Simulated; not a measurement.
# NdAs, a composed functional: a self-consistent calculation at fixed positions

Program: an electronic-structure code (development build), plane waves with its own PAW datasets. The cell is a known structure type with other elements put in, at an estimated volume. It was generated, and needn't be a real material.

## Input

Lengths are in Å, energies in eV and positions fractional. Keys for the starting density, mixing and convergence are left out.

```yaml
crystal:
  lattice:
    - [0.0, 2.951263, 2.951263]
    - [2.951263, 0.0, 2.951263]
    - [2.951263, 2.951263, 0.0]
  atoms:
    - { symbol: Nd, position: [0.0, 0.0, 0.0] }
    - { symbol: As, position: [0.5, 0.5, 0.5] }
kpoints:
  mp_grid: { grid: [3, 3, 3], shift: [0, 0, 0] }
magnetization:
  spin_polarized: false
scf:
  occupations: { method: fermi_dirac }
hamiltonian:
  pseudopotentials: { kind: paw }
  xc:
    exchange: hjs_pbesol
    correlation: pbesol
    exx: { coeff: 0.301, omega: 0.253 }
basis:
  ecutwfc: 420
```

## Result

The hybrid ran on the mesh above. Its free energy and density were then corrected to a 5×5×5 mesh, by adding the change that a PBEsol run showed between the two meshes.

- Free energy: -12097.9021 eV per cell, -6048.9510 eV per atom (its zero depends on the PAW datasets)
- Valence electrons: 29
- Spin: not polarised

Electrons near each atom are the smooth valence density's integral over a sphere (radii in Å: Nd 1.40, As 1.40). The spheres may overlap, only waves up to 11 Å⁻¹ are summed, and the values aren't ionic charges.

| Atom | Electrons |
|---|---|
| Nd 1 | 11.46 |
| As 2 | 14.28 |

Long-wave Fourier components of the smooth valence density, as its integral over the cell times exp(-iG·r), in electrons:

| h k l | d, Å | Re | Im |
|---|---|---|---|
| 1 1 1 | 3.408 | -3.49 | 0.00 |
| 0 0 1 | 3.408 | -3.51 | 0.00 |
| 0 1 0 | 3.408 | -3.49 | 0.00 |
| 1 0 0 | 3.408 | -3.49 | 0.00 |
| 0 1 1 | 2.951 | 16.3 | 0.00 |
| 1 0 1 | 2.951 | 16.3 | 0.00 |
| 1 1 0 | 2.951 | 16.3 | 0.00 |
| 0 1 -1 | 2.087 | 10.9 | 0.00 |
| 1 0 -1 | 2.087 | 10.9 | 0.00 |
| 1 1 2 | 2.087 | 10.9 | 0.00 |
| 1 2 1 | 2.087 | 10.9 | 0.00 |
| 1 -1 0 | 2.087 | 10.9 | 0.00 |
| 2 1 1 | 2.087 | 10.9 | 0.00 |
| 2 2 1 | 1.780 | -3.98 | 0.00 |

A later search on this cell and these settings reached a lower state, so the state above isn't the ground state.
